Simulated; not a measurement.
# IrAl, a composed functional: a self-consistent calculation at fixed positions

Program: an electronic-structure code (development build), plane waves with its own PAW datasets. The cell is a known structure type with other elements put in, at an estimated volume. It was generated, and needn't be a real material.

## Input

Lengths are in Å, energies in eV and positions fractional. Keys for the starting density, mixing and convergence are left out.

```yaml
crystal:
  lattice:
    - [0.0, 3.0939789, 3.0939789]
    - [3.0939789, 0.0, 3.0939789]
    - [3.0939789, 3.0939789, 0.0]
  atoms:
    - { symbol: Ir, position: [0.5, 0.5, 0.5] }
    - { symbol: Al, position: [0.0, 0.0, 0.0] }
kpoints:
  mp_grid: { grid: [5, 5, 5], shift: [0.0, 0.0, 0.0] }
magnetization:
  spin_polarized: false
scf:
  occupations: { method: methfessel_paxton, width: 0.0263 }
  lower_state_search: "off"
hamiltonian:
  pseudopotentials: { kind: paw }
  xc: { exchange: r2scan, correlation: pbesol }
basis:
  ecutwfc: 500
```

## Result

- Free energy: -12500.4036 eV per cell, -6250.2018 eV per atom (its zero depends on the PAW datasets)
- Energy extrapolated to zero smearing: -12500.4036 eV per cell
- Valence electrons: 20
- k-points at the start of the run: 10
- Spin: not polarised

Electrons near each atom are the smooth valence density's integral over a sphere (radii in Å: Ir 1.40, Al 1.40). The spheres may overlap, only waves up to 11 Å⁻¹ are summed, and the values aren't ionic charges.

| Atom | Electrons |
|---|---|
| Ir 1 | 15.48 |
| Al 2 | 1.48 |

Long-wave Fourier components of the smooth valence density, as its integral over the cell times exp(-iG·r), in electrons:

| h k l | d, Å | Re | Im |
|---|---|---|---|
| 0 0 1 | 3.573 | -10.8 | 0.00 |
| 0 1 0 | 3.573 | -10.8 | 0.00 |
| 1 0 0 | 3.573 | -10.8 | 0.00 |
| 1 1 1 | 3.573 | -10.8 | 0.00 |
| 0 1 1 | 3.094 | 10.6 | 0.00 |
| 1 0 1 | 3.094 | 10.6 | 0.00 |
| 1 1 0 | 3.094 | 10.6 | 0.00 |
| 1 2 1 | 2.188 | 6.65 | 0.00 |
| 2 1 1 | 2.188 | 6.65 | 0.00 |
| 0 1 -1 | 2.188 | 6.65 | 0.00 |
| 1 0 -1 | 2.188 | 6.65 | 0.00 |
| 1 1 2 | 2.188 | 6.65 | 0.00 |
| 1 -1 0 | 2.188 | 6.65 | 0.00 |
| 0 1 2 | 1.866 | -5.16 | 0.00 |

This state isn't known to be the ground state.
